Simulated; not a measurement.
# S2NiCu, HSE06: a self-consistent calculation at fixed positions

Program: an electronic-structure code (development build), plane waves with its own PAW datasets. The cell is a known structure type with other elements put in, at an estimated volume. It was generated, and needn't be a real material.

## Input

Lengths are in Å, energies in eV and positions fractional. Keys for the starting density, mixing and convergence are left out.

```yaml
crystal:
  lattice:
    - [1.74179739, 3.01687982, 0.0]
    - [-1.74179739, 3.01687982, 0.0]
    - [-1.74179739, 1.00562326, 6.27485887]
  atoms:
    - { symbol: S, position: [0.26, 0.48, 0.78] }
    - { symbol: Ni, position: [0.86, 0.28, 0.58], spin: 2.0 }
    - { symbol: S, position: [0.13, 0.74, 0.39] }
    - { symbol: Cu, position: [0.0, 0.0, 0.0], spin: 1.0 }
kpoints:
  mp_grid: { grid: [6, 6, 3], shift: [0, 0, 0] }
magnetization:
  spin_polarized: true
scf:
  occupations: { method: fermi_dirac }
hamiltonian:
  pseudopotentials: { kind: paw }
  xc: hse06
basis:
  ecutwfc: 420
```

## Result

- Free energy: -14267.1301 eV per cell, -3566.7825 eV per atom (its zero depends on the PAW datasets)
- Energy extrapolated to zero smearing: -14267.1087 eV per cell
- Valence electrons: 49
- k-points at the start of the run: 34
- Spin: collinear
- Total spin moment of the cell: about 1.1 μB

Electrons near each atom are the smooth valence density's integral over a sphere (radii in Å: S 1.32, Ni 1.38, Cu 1.40). The spheres may overlap, only waves up to 11 Å⁻¹ are summed, and the values aren't ionic charges. The spin moments are the program's own, from other spheres that don't overlap.

| Atom | Electrons | Spin moment, μB |
|---|---|---|
| S 1 | 5.55 | -0.09 |
| Ni 2 | 17.79 | 1.25 |
| S 3 | 5.40 | 0.02 |
| Cu 4 | 18.41 | -0.08 |

Long-wave Fourier components of the smooth valence density, as its integral over the cell times exp(-iG·r), in electrons:

| h k l | d, Å | Re | Im |
|---|---|---|---|
| 0 0 1 | 6.275 | 0.18 | 9.70 |
| 0 0 2 | 3.137 | 20.2 | -7.78 |
| 0 1 1 | 2.979 | 24.7 | 6.02 |
| 1 0 0 | 2.979 | 24.7 | 6.02 |
| 1 1 0 | 2.979 | 24.7 | -6.02 |
| 0 1 0 | 2.873 | 9.32 | -11.0 |
| 1 0 -1 | 2.873 | 9.33 | -11.0 |
| 1 1 1 | 2.873 | 9.33 | 11.0 |
| 0 1 2 | 2.540 | 1.90 | -4.80 |
| 1 0 1 | 2.540 | 1.90 | -4.80 |
| 1 1 -1 | 2.540 | 1.90 | 4.80 |
| 0 1 -1 | 2.354 | 7.90 | 11.4 |
| 1 0 -2 | 2.354 | 7.90 | 11.4 |
| 1 1 2 | 2.354 | 7.90 | -11.4 |

This state isn't known to be the ground state.
